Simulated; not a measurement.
# NbP, a composed functional: a self-consistent calculation at fixed positions

Program: an electronic-structure code (development build), plane waves with its own PAW datasets. The cell is a known structure type with other elements put in, at an estimated volume. It was generated, and needn't be a real material.

## Input

Lengths are in Å, energies in eV and positions fractional. Keys for the starting density, mixing and convergence are left out.

```yaml
crystal:
  lattice:
    - [0.0, 2.561594, 2.561594]
    - [2.561594, 0.0, 2.561594]
    - [2.561594, 2.561594, 0.0]
  atoms:
    - { symbol: Nb, position: [0.0, 0.0, 0.0] }
    - { symbol: P, position: [0.25, 0.25, 0.25] }
kpoints:
  mp_grid: { grid: [4, 4, 4], shift: [0, 0, 0] }
magnetization:
  spin_polarized: false
scf:
  occupations: { method: fermi_dirac }
hamiltonian:
  pseudopotentials: { kind: paw }
  xc:
    exchange: pbe
    correlation: pbe
    exx: { coeff: 0.446, omega: 0.151 }
basis:
  ecutwfc: 420
```

## Result

The hybrid ran on the mesh above. Its free energy and density were then corrected to a 6×6×6 mesh, by adding the change that a PBE run showed between the two meshes.

- Free energy: -5311.5490 eV per cell, -2655.7745 eV per atom (its zero depends on the PAW datasets)
- Valence electrons: 18
- k-points at the start of the run: 8
- Spin: not polarised

Electrons near each atom are the smooth valence density's integral over a sphere (radii in Å: Nb 1.40, P 1.39). The spheres may overlap, only waves up to 11 Å⁻¹ are summed, and the values aren't ionic charges.

| Atom | Electrons |
|---|---|
| Nb 1 | 12.01 |
| P 2 | 5.80 |

Long-wave Fourier components of the smooth valence density, as its integral over the cell times exp(-iG·r), in electrons:

| h k l | d, Å | Re | Im |
|---|---|---|---|
| 0 0 1 | 2.958 | 6.63 | -1.78 |
| 0 1 0 | 2.958 | 6.63 | -1.78 |
| 1 0 0 | 2.958 | 6.63 | -1.78 |
| 1 1 1 | 2.958 | 6.63 | 1.78 |
| 0 1 1 | 2.562 | 4.33 | 0.00 |
| 1 0 1 | 2.562 | 4.33 | 0.00 |
| 1 1 0 | 2.562 | 4.33 | 0.00 |
| 0 1 -1 | 1.811 | 3.11 | 0.00 |
| 1 0 -1 | 1.811 | 3.11 | 0.00 |
| 1 1 2 | 1.811 | 3.11 | 0.00 |
| 1 2 1 | 1.811 | 3.11 | 0.00 |
| 1 -1 0 | 1.811 | 3.11 | 0.00 |
| 2 1 1 | 1.811 | 3.11 | 0.00 |
| 0 1 2 | 1.545 | 1.94 | -0.22 |

This state isn't known to be the ground state.
